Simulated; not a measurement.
# Ba2Ir2In8, PBE: a self-consistent calculation at fixed positions

Program: an electronic-structure code (development build), plane waves with its own PAW datasets. The cell is strained, with displaced atoms. It was generated, and needn't be a real material.

## Input

Lengths are in Å, energies in eV and positions fractional. Keys for the starting density, mixing and convergence are left out.

```yaml
crystal:
  lattice:
    - [8.589312, 0.109351, -0.009736]
    - [0.055622, 4.39364, 0.096683]
    - [-0.008907, 0.173896, 7.847673]
  atoms:
    - { symbol: Ba, position: [0.252313, 0.004355, 0.595184] }
    - { symbol: Ba, position: [0.770149, 0.018041, 0.377745] }
    - { symbol: Ir, position: [0.237548, 0.990916, 0.18507] }
    - { symbol: Ir, position: [0.745093, 0.019086, 0.78363] }
    - { symbol: In, position: [0.056335, 0.467761, 0.31437] }
    - { symbol: In, position: [0.422029, 0.486639, 0.322855] }
    - { symbol: In, position: [0.577666, 0.496258, 0.72066] }
    - { symbol: In, position: [0.917021, 0.435198, 0.703673] }
    - { symbol: In, position: [0.253627, 0.520554, 0.988745] }
    - { symbol: In, position: [0.772484, 0.483424, 0.045903] }
    - { symbol: In, position: [0.96984, 0.061758, 0.968071] }
    - { symbol: In, position: [0.481083, 0.00216, 0.986589] }
kpoints:
  mp_grid: { grid: [2, 4, 3], shift: [0.0, 0.0, 0.5] }
magnetization:
  spin_polarized: false
scf:
  occupations: { method: fermi_dirac }
  lower_state_search: "off"
hamiltonian:
  pseudopotentials: { kind: paw }
  xc: pbe
basis:
  ecutwfc: 420
```

## Result

- Free energy: -80553.2323 eV per cell, -6712.7694 eV per atom (its zero depends on the PAW datasets)
- Energy extrapolated to zero smearing: -80553.1479 eV per cell
- Valence electrons: 158
- k-points at the start of the run: 14
- Spin: not polarised

Electrons near each atom are the smooth valence density's integral over a sphere (radii in Å: Ba 1.40, Ir 1.40, In 1.40). The spheres may overlap, only waves up to 11 Å⁻¹ are summed, and the values aren't ionic charges.

| Atom | Electrons |
|---|---|
| Ba 1 | 7.42 |
| Ba 2 | 7.44 |
| Ir 3 | 16.01 |
| Ir 4 | 16.26 |
| In 5 | 11.53 |
| In 6 | 11.48 |
| In 7 | 11.62 |
| In 8 | 11.74 |
| In 9 | 11.61 |
| In 10 | 11.61 |
| In 11 | 11.81 |
| In 12 | 11.57 |

Long-wave Fourier components of the smooth valence density, as its integral over the cell times exp(-iG·r), in electrons:

| h k l | d, Å | Re | Im |
|---|---|---|---|
| 1 0 0 | 8.587 | 3.48 | 2.50 |
| 0 0 1 | 7.842 | 27.7 | 2.11 |
| 1 0 -1 | 5.800 | 33.7 | 2.16 |
| 1 0 1 | 5.782 | -33.6 | -3.09 |
| 0 1 0 | 4.389 | -1.08 | -12.2 |
| 2 0 0 | 4.294 | -14.5 | 9.87 |
| 1 1 0 | 3.949 | 6.11 | -8.08 |
| 0 0 2 | 3.921 | -11.7 | 3.40 |
| 0 1 1 | 3.904 | 14.4 | 3.22 |
| 1 -1 0 | 3.869 | -6.54 | 6.79 |
| 2 0 -1 | 3.771 | -8.23 | 1.96 |
| 2 0 1 | 3.761 | -6.58 | 6.81 |
| 0 1 -1 | 3.760 | 7.54 | -4.34 |
| 1 1 1 | 3.583 | -2.06 | 0.04 |

This state isn't known to be the ground state.
